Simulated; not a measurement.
# SbNaF6, LDA: a self-consistent calculation at fixed positions

Program: an electronic-structure code (development build), plane waves with its own PAW datasets. The cell is a known structure type with other elements put in, at an estimated volume, with no exact symmetry. It was generated, and needn't be a real material.

## Input

Lengths are in Å, energies in eV and positions fractional. Keys for the starting density, mixing and convergence are left out.

```yaml
crystal:
  lattice:
    - [0.07342718, 4.24602833, 4.24196982]
    - [4.27444287, 0.03645476, 4.27894224]
    - [4.25372144, 4.26227932, 0.05717619]
  atoms:
    - { symbol: Sb, position: [0.009301, 0.997912, 0.990974] }
    - { symbol: Na, position: [0.507086, 0.497648, 0.498172] }
    - { symbol: F, position: [0.803702, 0.213963, 0.219496] }
    - { symbol: F, position: [0.219215, 0.787106, 0.233568] }
    - { symbol: F, position: [0.215436, 0.783808, 0.773333] }
    - { symbol: F, position: [0.768023, 0.216761, 0.797783] }
    - { symbol: F, position: [0.20909, 0.230762, 0.791443] }
    - { symbol: F, position: [0.753625, 0.784046, 0.240097] }
kpoints:
  mp_grid: { grid: [4, 4, 4], shift: [0.0, 0.0, 0.0] }
magnetization:
  spin_polarized: false
scf:
  occupations: { method: fermi_dirac }
  lower_state_search: "off"
hamiltonian:
  pseudopotentials: { kind: paw }
  xc: lda
basis:
  ecutwfc: 420
```

## Result

- Free energy: -12567.3958 eV per cell, -1570.9245 eV per atom (its zero depends on the PAW datasets)
- Energy extrapolated to zero smearing: -12567.3958 eV per cell
- Valence electrons: 66
- k-points at the start of the run: 36
- Spin: not polarised

Electrons near each atom are the smooth valence density's integral over a sphere (radii in Å: Sb 1.40, Na 1.40, F 0.96). The spheres may overlap, only waves up to 11 Å⁻¹ are summed, and the values aren't ionic charges.

| Atom | Electrons |
|---|---|
| Sb 1 | 14.57 |
| Na 2 | 8.28 |
| F 3 | 6.73 |
| F 4 | 6.71 |
| F 5 | 6.75 |
| F 6 | 6.75 |
| F 7 | 6.75 |
| F 8 | 6.68 |

Long-wave Fourier components of the smooth valence density, as its integral over the cell times exp(-iG·r), in electrons:

| h k l | d, Å | Re | Im |
|---|---|---|---|
| 1 1 1 | 4.951 | 8.81 | 0.01 |
| 0 1 0 | 4.894 | 11.5 | -0.08 |
| 0 0 1 | 4.862 | 10.5 | 0.04 |
| 1 0 0 | 4.837 | 11.0 | -0.17 |
| 1 0 1 | 4.236 | 31.2 | 0.18 |
| 1 1 0 | 4.231 | 31.0 | -1.86 |
| 0 1 1 | 4.226 | 31.2 | -2.63 |
| 1 2 1 | 3.024 | 5.43 | 0.31 |
| 1 1 2 | 3.010 | 5.43 | 0.98 |
| 2 1 1 | 3.000 | 5.05 | -2.42 |
| 0 1 -1 | 2.987 | 5.92 | -1.93 |
| 1 -1 0 | 2.973 | 6.28 | 0.88 |
| 1 0 -1 | 2.958 | 5.97 | -1.29 |
| 1 2 2 | 2.575 | -0.74 | 0.10 |

This state isn't known to be the ground state.
